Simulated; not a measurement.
# Pd2SmAl3, PBE: a self-consistent calculation at fixed positions

Program: an electronic-structure code (development build), plane waves with its own PAW datasets. The cell is strained, with displaced atoms. It was generated, and needn't be a real material.

## Input

Lengths are in Å, energies in eV and positions fractional. Keys for the starting density, mixing and convergence are left out.

```yaml
crystal:
  lattice:
    - [2.779558, 4.814384, -0.037432]
    - [-2.768011, 4.807718, -0.032625]
    - [-0.00373, -0.031381, 4.360782]
  atoms:
    - { symbol: Pd, position: [0.313357, 0.354679, 0.045812] }
    - { symbol: Pd, position: [0.7146, 0.613175, 0.019648] }
    - { symbol: Sm, position: [0.984323, 0.002977, 0.003571] }
    - { symbol: Al, position: [0.519957, 0.488468, 0.480997] }
    - { symbol: Al, position: [0.529824, 0.966697, 0.46035] }
    - { symbol: Al, position: [0.033948, 0.487105, 0.498949] }
kpoints:
  mp_grid: { grid: [4, 4, 4], shift: [0.5, 0.0, 0.0] }
magnetization:
  spin_polarized: true
scf:
  occupations: { method: fermi_dirac }
hamiltonian:
  pseudopotentials: { kind: paw }
  xc: pbe
basis:
  ecutwfc: 420
```

## Result

- Free energy: -23806.8287 eV per cell, -3967.8048 eV per atom (its zero depends on the PAW datasets)
- Energy extrapolated to zero smearing: -23806.6639 eV per cell
- Valence electrons: 61
- k-points at the start of the run: 32
- Spin: collinear
- Total spin moment of the cell: about 5.8 μB

Electrons near each atom are the smooth valence density's integral over a sphere (radii in Å: Pd 1.40, Sm 1.40, Al 1.40). The spheres may overlap, only waves up to 11 Å⁻¹ are summed, and the values aren't ionic charges. The spin moments are the program's own, from other spheres that don't overlap.

| Atom | Electrons | Spin moment, μB |
|---|---|---|
| Pd 1 | 17.43 | 0.00 |
| Pd 2 | 17.41 | 0.00 |
| Sm 3 | 13.69 | 5.51 |
| Al 4 | 2.20 | 0.00 |
| Al 5 | 2.11 | 0.00 |
| Al 6 | 2.28 | 0.00 |

Long-wave Fourier components of the smooth valence density, as its integral over the cell times exp(-iG·r), in electrons:

| h k l | d, Å | Re | Im |
|---|---|---|---|
| 1 0 0 | 4.811 | 1.34 | 2.17 |
| 1 1 0 | 4.811 | -3.98 | 0.88 |
| 0 1 0 | 4.801 | -10.1 | -2.22 |
| 0 0 1 | 4.360 | 35.8 | -6.76 |
| 1 1 -1 | 3.254 | -3.35 | -2.19 |
| 1 0 -1 | 3.245 | 4.35 | 0.14 |
| 0 1 -1 | 3.237 | -4.69 | -4.64 |
| 0 1 1 | 3.219 | -8.23 | 1.46 |
| 1 0 1 | 3.217 | 0.91 | 3.63 |
| 1 1 1 | 3.208 | 0.09 | 2.51 |
| 2 1 0 | 2.779 | 29.0 | -0.03 |
| 1 -1 0 | 2.774 | 26.9 | -2.56 |
| 1 2 0 | 2.774 | 28.6 | 2.78 |
| 2 0 0 | 2.405 | -8.24 | 3.95 |

This state isn't known to be the ground state. An open f shell has many self-consistent states, and a run often ends in a higher one.
